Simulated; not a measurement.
# Ca4Sb4Zn2, a composed functional: a self-consistent calculation at fixed positions

Program: an electronic-structure code (development build), plane waves with its own PAW datasets. The cell is a known structure type with other elements put in, at an estimated volume, with no exact symmetry. It was generated, and needn't be a real material.

## Input

Lengths are in Å, energies in eV and positions fractional. Keys for the starting density, mixing and convergence are left out.

```yaml
crystal:
  lattice:
    - [0.00424143, -0.00140881, 6.58590948]
    - [6.67653238, -3.39631744, 3.29798957]
    - [6.67551551, 3.40265559, -3.28937572]
  atoms:
    - { symbol: Ca, position: [0.316582, 0.023616, 0.66534] }
    - { symbol: Ca, position: [0.676554, 0.942213, 0.330809] }
    - { symbol: Ca, position: [0.147852, 0.732262, 0.062258] }
    - { symbol: Ca, position: [0.819334, 0.368616, 0.93576] }
    - { symbol: Sb, position: [0.298014, 0.827387, 0.393032] }
    - { symbol: Sb, position: [0.690298, 0.21589, 0.577068] }
    - { symbol: Sb, position: [0.245221, 0.354363, 0.827695] }
    - { symbol: Sb, position: [0.761922, 0.60001, 0.153767] }
    - { symbol: Zn, position: [0.173853, 0.559828, 0.456405] }
    - { symbol: Zn, position: [0.700181, 0.514223, 0.498954] }
kpoints:
  mp_grid: { grid: [4, 3, 3], shift: [0.5, 0.0, 0.5] }
magnetization:
  spin_polarized: false
scf:
  occupations: { method: fermi_dirac, width: 0.0176 }
  lower_state_search: "off"
hamiltonian:
  pseudopotentials: { kind: paw }
  xc:
    exchange: { pbe: { weight: 1.0, kappa: 0.657, mu: 0.279 } }
    correlation: lda
basis:
  ecutwfc: 420
```

## Result

- Free energy: -40505.9433 eV per cell, -4050.5943 eV per atom (its zero depends on the PAW datasets)
- Energy extrapolated to zero smearing: -40505.9433 eV per cell
- Valence electrons: 124
- k-points at the start of the run: 18
- Spin: not polarised

Electrons near each atom are the smooth valence density's integral over a sphere (radii in Å: Ca 1.40, Sb 1.40, Zn 1.40). The spheres may overlap, only waves up to 11 Å⁻¹ are summed, and the values aren't ionic charges.

| Atom | Electrons |
|---|---|
| Ca 1 | 8.40 |
| Ca 2 | 8.40 |
| Ca 3 | 8.43 |
| Ca 4 | 8.41 |
| Sb 5 | 13.47 |
| Sb 6 | 13.34 |
| Sb 7 | 13.25 |
| Sb 8 | 13.30 |
| Zn 9 | 11.40 |
| Zn 10 | 11.68 |

Long-wave Fourier components of the smooth valence density, as its integral over the cell times exp(-iG·r), in electrons:

| h k l | d, Å | Re | Im |
|---|---|---|---|
| 0 1 1 | 6.676 | 28.9 | -1.39 |
| 0 0 1 | 6.060 | -22.3 | -4.22 |
| 0 1 0 | 6.055 | -21.1 | 4.82 |
| 1 1 0 | 5.910 | 0.95 | -7.38 |
| 1 0 -1 | 5.904 | 3.95 | 1.99 |
| 1 1 -1 | 4.731 | -8.45 | 0.30 |
| 1 0 0 | 4.729 | -3.87 | 0.98 |
| 1 1 1 | 3.862 | -16.5 | -3.68 |
| 1 2 0 | 3.861 | 13.2 | 5.64 |
| 1 0 -2 | 3.860 | -17.9 | 6.74 |
| 1 -1 -1 | 3.856 | 19.6 | -6.14 |
| 0 1 2 | 3.725 | -19.0 | 0.86 |
| 0 2 1 | 3.722 | -23.0 | 3.25 |
| 1 2 1 | 3.690 | 3.95 | 13.2 |

This state isn't known to be the ground state.
